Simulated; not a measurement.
# CuO2Ca2Br2, r2SCAN +U: a self-consistent calculation at fixed positions

Program: an electronic-structure code (development build), plane waves with its own PAW datasets. The cell matches entry 2002175 of the Crystallography Open Database, at 0.963 times its volume per atom.

## Input

Lengths are in Å, energies in eV and positions fractional. Keys for the starting density, mixing and convergence are left out.

```yaml
crystal:
  lattice:
    - [-1.91302816, 1.91302816, 8.52297244]
    - [1.91302816, -1.91302816, 8.52297244]
    - [1.91302816, 1.91302816, -8.52297244]
  atoms:
    - { symbol: Cu, position: [0.0, 0.0, 0.0] }
    - { symbol: O, position: [0.5, 0.0, 0.5] }
    - { symbol: O, position: [0.0, 0.5, 0.5] }
    - { symbol: Ca, position: [0.4097, 0.4097, 0.0] }
    - { symbol: Ca, position: [0.5903, 0.5903, 0.0] }
    - { symbol: Br, position: [0.1707, 0.1707, 0.0] }
    - { symbol: Br, position: [0.8293, 0.8293, 0.0] }
kpoints:
  mp_grid: { grid: [5, 5, 7], shift: [0.0, 0.0, 0.5] }
magnetization:
  spin_polarized: true
scf:
  occupations: { method: fermi_dirac, width: 0.0367 }
hamiltonian:
  pseudopotentials: { kind: paw }
  xc: r2scan
  hubbard:
    projectors: all-electron-ortho-atomic
    sites: [{ species: Cu, l: d, u_eff: 3.94 }]
basis:
  ecutwfc: 500
```

## Result

- Free energy: -17006.5128 eV per cell, -2429.5018 eV per atom (its zero depends on the PAW datasets)
- Energy extrapolated to zero smearing: -17006.5120 eV per cell
- Valence electrons: 65
- k-points at the start of the run: 54
- Spin: collinear
- Total spin moment of the cell: about 0.7 μB

Electrons near each atom are the smooth valence density's integral over a sphere (radii in Å: Cu 1.40, O 0.95, Ca 1.40, Br 1.40). The spheres may overlap, only waves up to 11 Å⁻¹ are summed, and the values aren't ionic charges. The spin moments are the program's own, from other spheres that don't overlap.

| Atom | Electrons | Spin moment, μB |
|---|---|---|
| Cu 1 | 19.38 | 0.52 |
| O 2 | 5.76 | 0.08 |
| O 3 | 5.76 | 0.08 |
| Ca 4 | 8.50 | 0.00 |
| Ca 5 | 8.50 | 0.00 |
| Br 6 | 6.18 | 0.00 |
| Br 7 | 6.18 | 0.00 |

Eigenvalues of the Hubbard occupation matrices (spin up; spin down):

- Cu 1 3d: 0.95 0.98 1.00 1.00 1.00; 0.48 0.98 1.00 1.00 1.00

Long-wave Fourier components of the smooth valence density, as its integral over the cell times exp(-iG·r), in electrons:

| h k l | d, Å | Re | Im |
|---|---|---|---|
| 1 1 -1 | 8.523 | 30.7 | 0.00 |
| 2 2 -2 | 4.261 | 14.2 | 0.00 |
| 0 1 0 | 3.733 | 8.49 | 0.00 |
| 0 1 -1 | 3.733 | 8.49 | 0.00 |
| 1 0 0 | 3.733 | 8.49 | 0.00 |
| 1 0 -1 | 3.733 | 8.49 | 0.00 |
| 1 2 -2 | 3.174 | 9.86 | 0.00 |
| 1 2 -1 | 3.174 | 9.86 | 0.00 |
| 2 1 -2 | 3.174 | 9.86 | 0.00 |
| 2 1 -1 | 3.174 | 9.86 | 0.00 |
| 3 3 -3 | 2.841 | 17.5 | 0.00 |
| 0 0 1 | 2.705 | 20.2 | 0.00 |
| 1 -1 0 | 2.705 | 20.2 | 0.00 |
| 0 2 -1 | 2.579 | 7.29 | 0.00 |

This state isn't known to be the ground state.
